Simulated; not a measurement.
# Bi2S2Te, r2SCAN: a self-consistent calculation at fixed positions

Program: an electronic-structure code (development build), plane waves with its own PAW datasets. The cell is a known structure type with other elements put in, at an estimated volume, with no exact symmetry. It was generated, and needn't be a real material.

## Input

Lengths are in Å, energies in eV and positions fractional. Keys for the starting density, mixing and convergence are left out.

```yaml
crystal:
  lattice:
    - [4.28590521, 0.05391725, -0.09755034]
    - [-2.09625898, 3.57073359, 0.10853371]
    - [-2.3538864, 1.3324885, 9.44159406]
  atoms:
    - { symbol: Bi, position: [0.431062, 0.618582, 0.188006] }
    - { symbol: Bi, position: [0.62044, 0.382792, 0.824486] }
    - { symbol: S, position: [0.191193, 0.777662, 0.633384] }
    - { symbol: S, position: [0.768855, 0.221971, 0.364644] }
    - { symbol: Te, position: [0.974697, 0.017435, 0.0131] }
kpoints:
  mp_grid: { grid: [5, 5, 2], shift: [0.0, 0.0, 0.5] }
magnetization:
  spin_polarized: false
scf:
  occupations: { method: fermi_dirac }
  lower_state_search: "off"
hamiltonian:
  pseudopotentials: { kind: paw }
  xc: r2scan
basis:
  ecutwfc: 500
```

## Result

- Free energy: -33627.8221 eV per cell, -6725.5644 eV per atom (its zero depends on the PAW datasets)
- Energy extrapolated to zero smearing: -33627.8194 eV per cell
- Valence electrons: 58
- k-points at the start of the run: 25
- Spin: not polarised

Electrons near each atom are the smooth valence density's integral over a sphere (radii in Å: Bi 1.40, S 1.32, Te 1.40). The spheres may overlap, only waves up to 11 Å⁻¹ are summed, and the values aren't ionic charges.

| Atom | Electrons |
|---|---|
| Bi 1 | 12.74 |
| Bi 2 | 12.70 |
| S 3 | 4.99 |
| S 4 | 5.07 |
| Te 5 | 14.36 |

Long-wave Fourier components of the smooth valence density, as its integral over the cell times exp(-iG·r), in electrons:

| h k l | d, Å | Re | Im |
|---|---|---|---|
| 0 0 1 | 9.361 | 18.9 | -1.71 |
| 0 0 2 | 4.681 | -3.10 | -0.95 |
| 1 0 0 | 3.679 | -2.93 | 4.43 |
| 1 -1 -1 | 3.633 | -2.34 | 5.64 |
| 1 0 -1 | 3.619 | 7.60 | 1.52 |
| 0 1 0 | 3.551 | -1.74 | -1.13 |
| 0 1 1 | 3.512 | 10.4 | -2.30 |
| 1 -1 0 | 3.471 | 8.40 | 1.45 |
| 1 -1 -2 | 3.308 | -2.91 | 5.87 |
| 1 0 1 | 3.257 | -0.85 | 4.13 |
| 0 1 -1 | 3.156 | -1.87 | -0.79 |
| 1 0 -2 | 3.137 | 30.2 | 2.43 |
| 0 0 3 | 3.120 | -1.55 | -0.45 |
| 0 1 2 | 3.077 | 30.3 | -3.87 |

This state isn't known to be the ground state.
